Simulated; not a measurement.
# Pr2Se2Pb4, PBE: a self-consistent calculation at fixed positions

Program: an electronic-structure code (development build), plane waves with its own PAW datasets. The cell is a known structure type with other elements put in, then strained and with its atoms displaced. It was generated, and needn't be a real material.

## Input

Lengths are in Å, energies in eV and positions fractional. Keys for the starting density, mixing and convergence are left out.

```yaml
crystal:
  lattice:
    - [4.078999, -0.027995, -0.008894]
    - [2.1217, -11.940982, -0.012502]
    - [0.008899, -0.002745, -4.121414]
  atoms:
    - { symbol: Pr, position: [0.179462, 0.654231, 0.749534] }
    - { symbol: Pr, position: [0.821898, 0.350451, 0.281087] }
    - { symbol: Se, position: [0.280507, 0.412867, 0.72115] }
    - { symbol: Se, position: [0.661096, 0.593313, 0.220818] }
    - { symbol: Pb, position: [0.914157, 0.150026, 0.767532] }
    - { symbol: Pb, position: [0.061121, 0.86074, 0.25852] }
    - { symbol: Pb, position: [0.524904, 0.867802, 0.743406] }
    - { symbol: Pb, position: [0.361145, 0.148418, 0.286048] }
kpoints:
  mp_grid: { grid: [5, 2, 5], shift: [0.0, 0.5, 0.5] }
magnetization:
  spin_polarized: false
scf:
  occupations: { method: gaussian, width: 0.0996 }
  lower_state_search: "off"
hamiltonian:
  pseudopotentials: { kind: paw }
  xc: pbe
basis:
  ecutwfc: 420
```

## Result

- Free energy: -72434.6024 eV per cell, -9054.3253 eV per atom (its zero depends on the PAW datasets)
- Energy extrapolated to zero smearing: -72434.5254 eV per cell
- Valence electrons: 114
- k-points at the start of the run: 25
- Spin: not polarised

Electrons near each atom are the smooth valence density's integral over a sphere (radii in Å: Pr 1.40, Se 1.40, Pb 1.40). The spheres may overlap, only waves up to 11 Å⁻¹ are summed, and the values aren't ionic charges.

| Atom | Electrons |
|---|---|
| Pr 1 | 10.51 |
| Pr 2 | 10.55 |
| Se 3 | 15.14 |
| Se 4 | 15.13 |
| Pb 5 | 12.27 |
| Pb 6 | 12.24 |
| Pb 7 | 12.21 |
| Pb 8 | 12.25 |

Long-wave Fourier components of the smooth valence density, as its integral over the cell times exp(-iG·r), in electrons:

| h k l | d, Å | Re | Im |
|---|---|---|---|
| 0 1 0 | 11.926 | -6.98 | -0.70 |
| 0 2 0 | 5.963 | -4.76 | 0.57 |
| 0 0 1 | 4.121 | -3.60 | 0.34 |
| 1 1 0 | 4.029 | 3.09 | -5.61 |
| 1 0 0 | 4.011 | -0.91 | -6.24 |
| 0 3 0 | 3.975 | -15.6 | 3.48 |
| 0 1 1 | 3.897 | 1.17 | 4.03 |
| 0 1 -1 | 3.894 | -1.79 | 3.65 |
| 1 2 0 | 3.650 | 0.81 | 1.55 |
| 1 -1 0 | 3.609 | 6.06 | 3.04 |
| 0 2 1 | 3.393 | -8.08 | -4.00 |
| 0 2 -1 | 3.388 | 9.36 | -5.92 |
| 1 3 0 | 3.121 | -15.7 | -1.17 |
| 1 -2 0 | 3.079 | -14.5 | -1.73 |

This state isn't known to be the ground state.
